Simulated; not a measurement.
# NaYBr6Cs2, PBE: a self-consistent calculation at fixed positions

Program: an electronic-structure code (development build), plane waves with its own PAW datasets. The cell is a crystal's, with a point defect. It was generated, and needn't be a real material.

## Input

Lengths are in Å, energies in eV and positions fractional. Keys for the starting density, mixing and convergence are left out.

```yaml
crystal:
  lattice:
    - [-0.001151, 5.732537, 5.743953]
    - [5.725014, 0.009696, 5.733106]
    - [5.737012, 5.733689, -0.002303]
  atoms:
    - { symbol: Na, position: [0.509254, 0.510346, 0.483911] }
    - { symbol: "Y", position: [0.737773, 0.250946, 0.273606] }
    - { symbol: Br, position: [0.236198, 0.759148, 0.262657] }
    - { symbol: Br, position: [0.295089, 0.722749, 0.784363] }
    - { symbol: Br, position: [0.706373, 0.205323, 0.74787] }
    - { symbol: Br, position: [0.272171, 0.223861, 0.771431] }
    - { symbol: Br, position: [0.798518, 0.70817, 0.203609] }
    - { symbol: Br, position: [0.033295, 0.951179, 0.033507] }
    - { symbol: Cs, position: [0.218415, 0.259672, 0.278854] }
    - { symbol: Cs, position: [0.701385, 0.748989, 0.734931] }
kpoints:
  mp_grid: { grid: [3, 3, 3], shift: [0.5, 0.0, 0.5] }
magnetization:
  spin_polarized: false
scf:
  occupations: { method: fermi_dirac }
  lower_state_search: "off"
hamiltonian:
  pseudopotentials: { kind: paw }
  xc: pbe
basis:
  ecutwfc: 420
```

## Result

- Free energy: -33381.8464 eV per cell, -3338.1846 eV per atom (its zero depends on the PAW datasets)
- Energy extrapolated to zero smearing: -33381.7337 eV per cell
- Valence electrons: 80
- k-points at the start of the run: 14
- Spin: not polarised

Electrons near each atom are the smooth valence density's integral over a sphere (radii in Å: Na 1.40, Y 1.40, Br 1.40, Cs 1.40). The spheres may overlap, only waves up to 11 Å⁻¹ are summed, and the values aren't ionic charges.

| Atom | Electrons |
|---|---|
| Na 1 | 8.41 |
| Y 2 | 8.66 |
| Br 3 | 6.07 |
| Br 4 | 6.11 |
| Br 5 | 6.01 |
| Br 6 | 6.01 |
| Br 7 | 6.02 |
| Br 8 | 6.05 |
| Cs 9 | 6.67 |
| Cs 10 | 6.69 |

Long-wave Fourier components of the smooth valence density, as its integral over the cell times exp(-iG·r), in electrons:

| h k l | d, Å | Re | Im |
|---|---|---|---|
| 0 0 1 | 6.626 | -2.48 | -4.37 |
| 1 0 0 | 6.624 | -5.71 | 1.67 |
| 1 1 1 | 6.622 | -3.90 | -3.98 |
| 0 1 0 | 6.608 | -2.80 | -0.51 |
| 1 1 0 | 5.740 | 14.1 | -0.12 |
| 0 1 1 | 5.732 | 8.59 | 7.23 |
| 1 0 1 | 5.728 | 14.1 | -11.0 |
| 1 0 -1 | 4.060 | 9.93 | 4.79 |
| 2 1 1 | 4.058 | 14.1 | -2.82 |
| 1 1 2 | 4.056 | 9.68 | 3.59 |
| 0 1 -1 | 4.051 | 14.1 | 1.19 |
| 1 2 1 | 4.051 | 8.47 | 3.10 |
| 1 -1 0 | 4.048 | 8.68 | -2.11 |
| 2 1 0 | 3.463 | -7.70 | 3.18 |

This state isn't known to be the ground state.
